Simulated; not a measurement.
# La3Br3Ga, PBE: a self-consistent calculation at fixed positions

Program: an electronic-structure code (development build), plane waves with its own PAW datasets. The cell matches entry 1532436 of the Crystallography Open Database, at 0.986 times its volume per atom.

## Input

Lengths are in Å, energies in eV and positions fractional. Keys for the starting density, mixing and convergence are left out.

```yaml
crystal:
  lattice:
    - [6.045578, 0.0, 0.0]
    - [0.0, 6.045578, 0.0]
    - [0.0, 0.0, 6.045578]
  atoms:
    - { symbol: La, position: [0.5, 0.5, 0.0] }
    - { symbol: La, position: [0.0, 0.5, 0.5] }
    - { symbol: La, position: [0.5, 0.0, 0.5] }
    - { symbol: Br, position: [0.5, 0.0, 0.0] }
    - { symbol: Br, position: [0.0, 0.5, 0.0] }
    - { symbol: Br, position: [0.0, 0.0, 0.5] }
    - { symbol: Ga, position: [0.5, 0.5, 0.5] }
kpoints:
  mp_grid: { grid: [3, 3, 3], shift: [0.5, 0.5, 0.5] }
magnetization:
  spin_polarized: false
scf:
  occupations: { method: fermi_dirac }
  lower_state_search: "off"
hamiltonian:
  pseudopotentials: { kind: paw }
  xc: pbe
basis:
  ecutwfc: 420
```

## Result

- Free energy: -30892.5721 eV per cell, -4413.2246 eV per atom (its zero depends on the PAW datasets)
- Energy extrapolated to zero smearing: -30892.4973 eV per cell
- Valence electrons: 67
- k-points at the start of the run: 4
- Spin: not polarised

Electrons near each atom are the smooth valence density's integral over a sphere (radii in Å: La 1.40, Br 1.40, Ga 1.40). The spheres may overlap, only waves up to 11 Å⁻¹ are summed, and the values aren't ionic charges.

| Atom | Electrons |
|---|---|
| La 1 | 8.23 |
| La 2 | 8.23 |
| La 3 | 8.23 |
| Br 4 | 6.17 |
| Br 5 | 6.17 |
| Br 6 | 6.17 |
| Ga 7 | 12.15 |

Long-wave Fourier components of the smooth valence density, as its integral over the cell times exp(-iG·r), in electrons:

| h k l | d, Å | Re | Im |
|---|---|---|---|
| 0 0 1 | 6.046 | -14.6 | 0.00 |
| 0 1 0 | 6.046 | -14.6 | 0.00 |
| 1 0 0 | 6.046 | -14.6 | 0.00 |
| 0 1 1 | 4.275 | 0.05 | 0.00 |
| 0 1 -1 | 4.275 | 0.05 | 0.00 |
| 1 0 1 | 4.275 | 0.05 | 0.00 |
| 1 0 -1 | 4.275 | 0.05 | 0.00 |
| 1 1 0 | 4.275 | 0.05 | 0.00 |
| 1 -1 0 | 4.275 | 0.05 | 0.00 |
| 1 1 1 | 3.490 | -5.68 | 0.00 |
| 1 1 -1 | 3.490 | -5.68 | 0.00 |
| 1 -1 1 | 3.490 | -5.68 | 0.00 |
| 1 -1 -1 | 3.490 | -5.68 | 0.00 |
| 0 0 2 | 3.023 | 29.9 | 0.00 |

This state isn't known to be the ground state.
